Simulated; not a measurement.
# Au4Sb2, r2SCAN with spin-orbit coupling: a self-consistent calculation at fixed positions

Program: an electronic-structure code (development build), plane waves with its own PAW datasets. The cell is a known structure type with other elements put in, then strained and with its atoms displaced. It was generated, and needn't be a real material.

## Input

Lengths are in Å, energies in eV and positions fractional. Keys for the starting density, mixing and convergence are left out.

```yaml
crystal:
  lattice:
    - [2.183433, 3.782465, -0.001756]
    - [-2.185538, 3.78368, 0.003901]
    - [-0.010529, 0.002306, 8.125371]
  atoms:
    - { symbol: Au, position: [0.991386, 0.996935, 0.990168] }
    - { symbol: Au, position: [0.021052, 0.989993, 0.492023] }
    - { symbol: Au, position: [0.309914, 0.36458, 0.241621] }
    - { symbol: Au, position: [0.681991, 0.671899, 0.749336] }
    - { symbol: Sb, position: [0.335047, 0.348127, 0.744682] }
    - { symbol: Sb, position: [0.679605, 0.636397, 0.242] }
kpoints:
  mp_grid: { grid: [5, 5, 3], shift: [0.0, 0.0, 0.0] }
magnetization:
  noncollinear: true
  spin_orbit: true
scf:
  occupations: { method: methfessel_paxton, width: 0.279 }
hamiltonian:
  pseudopotentials: { kind: paw_fr }
  xc: r2scan
basis:
  ecutwfc: 500
```

## Result

- Free energy: -65527.8524 eV per cell, -10921.3087 eV per atom (its zero depends on the PAW datasets)
- Energy extrapolated to zero smearing: -65527.8497 eV per cell
- Valence electrons: 106
- k-points at the start of the run: 38
- Spin: spinor wavefunctions, with every site's spin moment under 0.01 μB

Electrons near each atom are the smooth valence density's integral over a sphere (radii in Å: Au 1.40, Sb 1.40). The spheres may overlap, only waves up to 11 Å⁻¹ are summed, and the values aren't ionic charges.

| Atom | Electrons |
|---|---|
| Au 1 | 17.69 |
| Au 2 | 17.68 |
| Au 3 | 18.12 |
| Au 4 | 18.08 |
| Sb 5 | 13.25 |
| Sb 6 | 13.30 |

Long-wave Fourier components of the smooth valence density, as its integral over the cell times exp(-iG·r), in electrons:

| h k l | d, Å | Re | Im |
|---|---|---|---|
| 0 0 1 | 8.125 | 1.07 | 0.24 |
| 0 0 2 | 4.063 | -21.6 | -0.22 |
| 0 1 0 | 3.784 | -0.78 | 2.33 |
| 1 1 0 | 3.783 | 4.51 | 1.36 |
| 1 0 0 | 3.783 | 7.04 | -0.91 |
| 0 1 1 | 3.434 | -6.43 | 2.84 |
| 1 0 -1 | 3.432 | 6.68 | 3.73 |
| 1 1 1 | 3.430 | 3.61 | -0.10 |
| 1 1 -1 | 3.429 | -4.33 | 3.64 |
| 0 1 -1 | 3.427 | 5.33 | -3.83 |
| 1 0 1 | 3.427 | -7.05 | 1.20 |
| 0 1 2 | 2.773 | 43.3 | 4.02 |
| 1 0 -2 | 2.771 | 38.3 | -4.53 |
| 1 1 2 | 2.769 | 40.4 | 2.62 |

This state isn't known to be the ground state.
